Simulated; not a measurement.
# Rh2YSi2, PBE: a self-consistent calculation at fixed positions

Program: an electronic-structure code (development build), plane waves with its own PAW datasets. The cell is strained, with displaced atoms. It was generated, and needn't be a real material.

## Input

Lengths are in Å, energies in eV and positions fractional. Keys for the starting density, mixing and convergence are left out.

```yaml
crystal:
  lattice:
    - [0.126212, 4.040544, -0.00682]
    - [4.185333, 0.126212, -0.014632]
    - [2.173776, 2.09177, -5.005604]
  atoms:
    - { symbol: Rh, position: [0.779069, 0.231158, 0.495853] }
    - { symbol: Rh, position: [0.234045, 0.729525, 0.519512] }
    - { symbol: "Y", position: [0.019575, 0.987372, 0.974917] }
    - { symbol: Si, position: [0.376788, 0.364614, 0.254665] }
    - { symbol: Si, position: [0.597481, 0.589635, 0.778676] }
kpoints:
  mp_grid: { grid: [5, 5, 4], shift: [0.0, 0.5, 0.5] }
magnetization:
  spin_polarized: false
scf:
  occupations: { method: fermi_dirac }
  lower_state_search: "off"
hamiltonian:
  pseudopotentials: { kind: paw }
  xc: pbe
basis:
  ecutwfc: 420
```

## Result

- Free energy: -17931.2802 eV per cell, -3586.2560 eV per atom (its zero depends on the PAW datasets)
- Energy extrapolated to zero smearing: -17931.2415 eV per cell
- Valence electrons: 53
- k-points at the start of the run: 50
- Spin: not polarised

Electrons near each atom are the smooth valence density's integral over a sphere (radii in Å: Rh 1.40, Y 1.40, Si 1.40). The spheres may overlap, only waves up to 11 Å⁻¹ are summed, and the values aren't ionic charges.

| Atom | Electrons |
|---|---|
| Rh 1 | 16.51 |
| Rh 2 | 16.49 |
| Y 3 | 8.86 |
| Si 4 | 3.86 |
| Si 5 | 3.79 |

Long-wave Fourier components of the smooth valence density, as its integral over the cell times exp(-iG·r), in electrons:

| h k l | d, Å | Re | Im |
|---|---|---|---|
| 0 0 1 | 4.995 | -20.1 | 2.61 |
| 0 1 1 | 3.865 | 2.12 | 1.35 |
| 0 1 0 | 3.846 | 3.73 | 0.12 |
| 1 0 1 | 3.745 | 2.39 | 0.43 |
| 1 0 0 | 3.737 | 7.32 | -1.17 |
| 1 1 1 | 2.996 | -14.1 | 0.15 |
| 1 -1 0 | 2.818 | -13.4 | 2.24 |
| 0 1 2 | 2.613 | 7.61 | 1.70 |
| 0 1 -1 | 2.595 | 6.54 | 0.10 |
| 1 1 2 | 2.578 | 22.6 | 0.87 |
| 1 0 2 | 2.572 | 4.83 | 0.75 |
| 1 0 -1 | 2.564 | 0.79 | -1.08 |
| 1 1 0 | 2.561 | 22.6 | 1.34 |
| 0 0 2 | 2.497 | 20.3 | -0.18 |

This state isn't known to be the ground state.
